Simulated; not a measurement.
# ClLuO4As2, r2SCAN: a self-consistent calculation at fixed positions

Program: an electronic-structure code (development build), plane waves with its own PAW datasets. The cell is a known structure type with other elements put in, then strained and with its atoms displaced. It was generated, and needn't be a real material.

## Input

Lengths are in Å, energies in eV and positions fractional. Keys for the starting density, mixing and convergence are left out.

```yaml
crystal:
  lattice:
    - [3.725421, -0.025714, -0.054683]
    - [-0.025714, 3.670866, -0.042774]
    - [-0.126666, -0.099081, 8.422155]
  atoms:
    - { symbol: Cl, position: [0.981754, 0.985502, 0.494827] }
    - { symbol: Lu, position: [0.993989, 0.002681, 0.99296] }
    - { symbol: O, position: [0.4972, 0.996691, 0.849648] }
    - { symbol: O, position: [0.005375, 0.520978, 0.849831] }
    - { symbol: O, position: [0.501303, 0.012681, 0.152674] }
    - { symbol: O, position: [0.994836, 0.500448, 0.149029] }
    - { symbol: As, position: [0.494431, 0.496336, 0.716474] }
    - { symbol: As, position: [0.507349, 0.490974, 0.279962] }
kpoints:
  mp_grid: { grid: [5, 5, 2], shift: [0.5, 0.5, 0.5] }
magnetization:
  spin_polarized: false
scf:
  occupations: { method: fermi_dirac, width: 0.1113 }
  lower_state_search: "off"
hamiltonian:
  pseudopotentials: { kind: paw }
  xc: r2scan
basis:
  ecutwfc: 500
```

## Result

- Free energy: -27834.1908 eV per cell, -3479.2739 eV per atom (its zero depends on the PAW datasets)
- Energy extrapolated to zero smearing: -27834.1903 eV per cell
- Valence electrons: 86
- k-points at the start of the run: 25
- Spin: not polarised

Electrons near each atom are the smooth valence density's integral over a sphere (radii in Å: Cl 1.28, Lu 1.40, O 0.95, As 1.40). The spheres may overlap, only waves up to 11 Å⁻¹ are summed, and the values aren't ionic charges.

| Atom | Electrons |
|---|---|
| Cl 1 | 6.17 |
| Lu 2 | 23.25 |
| O 3 | 5.71 |
| O 4 | 5.72 |
| O 5 | 5.70 |
| O 6 | 5.69 |
| As 7 | 13.58 |
| As 8 | 13.67 |

Long-wave Fourier components of the smooth valence density, as its integral over the cell times exp(-iG·r), in electrons:

| h k l | d, Å | Re | Im |
|---|---|---|---|
| 0 0 1 | 8.418 | 25.0 | 0.71 |
| 0 0 2 | 4.209 | -3.09 | 1.63 |
| 1 0 0 | 3.724 | 1.69 | 1.31 |
| 0 1 0 | 3.670 | 1.69 | -0.41 |
| 1 0 -1 | 3.444 | 17.6 | -0.62 |
| 0 1 -1 | 3.394 | 19.8 | -1.02 |
| 1 0 1 | 3.368 | 19.8 | 0.97 |
| 0 1 1 | 3.335 | 17.2 | 0.39 |
| 1 0 -2 | 2.831 | 37.4 | -1.08 |
| 0 0 3 | 2.806 | 7.49 | 2.34 |
| 0 1 -2 | 2.799 | 37.5 | -1.55 |
| 1 0 2 | 2.748 | 36.6 | 2.83 |
| 0 1 2 | 2.734 | 35.2 | 2.68 |
| 1 -1 0 | 2.633 | 20.3 | -0.71 |

This state isn't known to be the ground state.
